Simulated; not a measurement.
# PbGeS4Pt2, r2SCAN: a self-consistent calculation at fixed positions

Program: an electronic-structure code (development build), plane waves with its own PAW datasets. The cell is a known structure type with other elements put in, then strained and with its atoms displaced. It was generated, and needn't be a real material.

## Input

Lengths are in Å, energies in eV and positions fractional. Keys for the starting density, mixing and convergence are left out.

```yaml
crystal:
  lattice:
    - [-3.105312, 3.227878, 3.717063]
    - [3.232236, -3.175555, 3.779765]
    - [3.165501, 3.235744, -3.673087]
  atoms:
    - { symbol: Pb, position: [0.023648, 0.996634, 0.983351] }
    - { symbol: Ge, position: [0.499649, 0.51679, 0.025011] }
    - { symbol: S, position: [0.493014, 0.48087, 0.626559] }
    - { symbol: S, position: [0.537383, 0.136447, 0.987742] }
    - { symbol: S, position: [0.856248, 0.863294, 0.397543] }
    - { symbol: S, position: [0.158763, 0.543463, 0.015281] }
    - { symbol: Pt, position: [0.723607, 0.235384, 0.502089] }
    - { symbol: Pt, position: [0.264048, 0.762705, 0.498049] }
kpoints:
  mp_grid: { grid: [4, 4, 4], shift: [0.5, 0.0, 0.0] }
magnetization:
  spin_polarized: false
scf:
  occupations: { method: cold, width: 0.0557 }
  lower_state_search: "off"
hamiltonian:
  pseudopotentials: { kind: paw }
  xc: r2scan
basis:
  ecutwfc: 500
```

## Result

- Free energy: -44921.7104 eV per cell, -5615.2138 eV per atom (its zero depends on the PAW datasets)
- Energy extrapolated to zero smearing: -44921.7100 eV per cell
- Valence electrons: 88
- k-points at the start of the run: 32
- Spin: not polarised

Electrons near each atom are the smooth valence density's integral over a sphere (radii in Å: Pb 1.40, Ge 1.40, S 1.32, Pt 1.40). The spheres may overlap, only waves up to 11 Å⁻¹ are summed, and the values aren't ionic charges.

| Atom | Electrons |
|---|---|
| Pb 1 | 11.81 |
| Ge 2 | 13.80 |
| S 3 | 5.61 |
| S 4 | 5.49 |
| S 5 | 5.60 |
| S 6 | 5.74 |
| Pt 7 | 17.10 |
| Pt 8 | 17.09 |

Long-wave Fourier components of the smooth valence density, as its integral over the cell times exp(-iG·r), in electrons:

| h k l | d, Å | Re | Im |
|---|---|---|---|
| 0 1 0 | 4.946 | -1.43 | 2.12 |
| 1 0 0 | 4.926 | -8.61 | -1.15 |
| 0 1 -1 | 4.862 | -7.40 | -1.68 |
| 1 0 -1 | 4.786 | -0.05 | -4.26 |
| 0 0 1 | 4.588 | -5.15 | -0.33 |
| 1 -1 0 | 4.504 | -5.31 | -1.21 |
| 1 1 -1 | 3.747 | -11.8 | -2.19 |
| 1 -1 1 | 3.231 | 32.9 | 0.42 |
| 1 -1 -1 | 3.197 | 30.9 | 1.16 |
| 1 1 0 | 2.951 | 37.6 | 6.59 |
| 0 2 -1 | 2.901 | 36.5 | -8.44 |
| 2 0 -1 | 2.860 | 34.4 | -7.18 |
| 1 1 -2 | 2.856 | 35.6 | 8.33 |
| 1 0 1 | 2.734 | 0.33 | -4.14 |

This state isn't known to be the ground state.
